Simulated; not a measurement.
# Tl2Sn2, PBE: a self-consistent calculation at fixed positions

Program: an electronic-structure code (development build), plane waves with its own PAW datasets. The cell is strained, with displaced atoms. It was generated, and needn't be a real material.

## Input

Lengths are in Å, energies in eV and positions fractional. Keys for the starting density, mixing and convergence are left out.

```yaml
crystal:
  lattice:
    - [5.110723, -0.019121, -0.031927]
    - [-0.019121, 5.276647, 0.117005]
    - [-0.027324, 0.100136, 4.337857]
  atoms:
    - { symbol: Tl, position: [0.529407, 0.502719, 0.033993] }
    - { symbol: Sn, position: [0.043361, 0.581247, 0.505778] }
    - { symbol: Sn, position: [0.490238, 0.010667, 0.530977] }
    - { symbol: Tl, position: [0.914886, 0.005688, 0.977429] }
kpoints:
  mp_grid: { grid: [4, 4, 4], shift: [0.5, 0.5, 0.0] }
magnetization:
  spin_polarized: false
scf:
  occupations: { method: fermi_dirac }
  lower_state_search: "off"
hamiltonian:
  pseudopotentials: { kind: paw }
  xc: pbe
basis:
  ecutwfc: 420
```

## Result

- Free energy: -34936.0825 eV per cell, -8734.0206 eV per atom (its zero depends on the PAW datasets)
- Energy extrapolated to zero smearing: -34936.0410 eV per cell
- Valence electrons: 54
- k-points at the start of the run: 32
- Spin: not polarised

Electrons near each atom are the smooth valence density's integral over a sphere (radii in Å: Tl 1.40, Sn 1.40). The spheres may overlap, only waves up to 11 Å⁻¹ are summed, and the values aren't ionic charges.

| Atom | Electrons |
|---|---|
| Tl 1 | 11.25 |
| Sn 2 | 12.09 |
| Sn 3 | 12.12 |
| Tl 4 | 11.30 |

Long-wave Fourier components of the smooth valence density, as its integral over the cell times exp(-iG·r), in electrons:

| h k l | d, Å | Re | Im |
|---|---|---|---|
| 0 1 0 | 5.272 | 1.43 | 4.60 |
| 1 0 0 | 5.110 | -1.63 | 3.33 |
| 0 0 1 | 4.334 | -2.31 | 1.73 |
| 1 -1 0 | 3.682 | -3.36 | -0.34 |
| 1 1 0 | 3.657 | -0.69 | 8.99 |
| 0 1 1 | 3.425 | -0.84 | 0.26 |
| 1 0 -1 | 3.326 | -0.61 | 7.00 |
| 1 0 1 | 3.286 | -0.74 | 9.14 |
| 0 1 -1 | 3.276 | -0.85 | -7.89 |
| 1 -1 -1 | 2.864 | 27.3 | 7.59 |
| 1 1 1 | 2.826 | 23.8 | -5.89 |
| 1 1 -1 | 2.764 | 25.1 | -1.43 |
| 1 -1 1 | 2.752 | 25.3 | 2.75 |
| 0 2 0 | 2.636 | 22.7 | -7.71 |

This state isn't known to be the ground state.
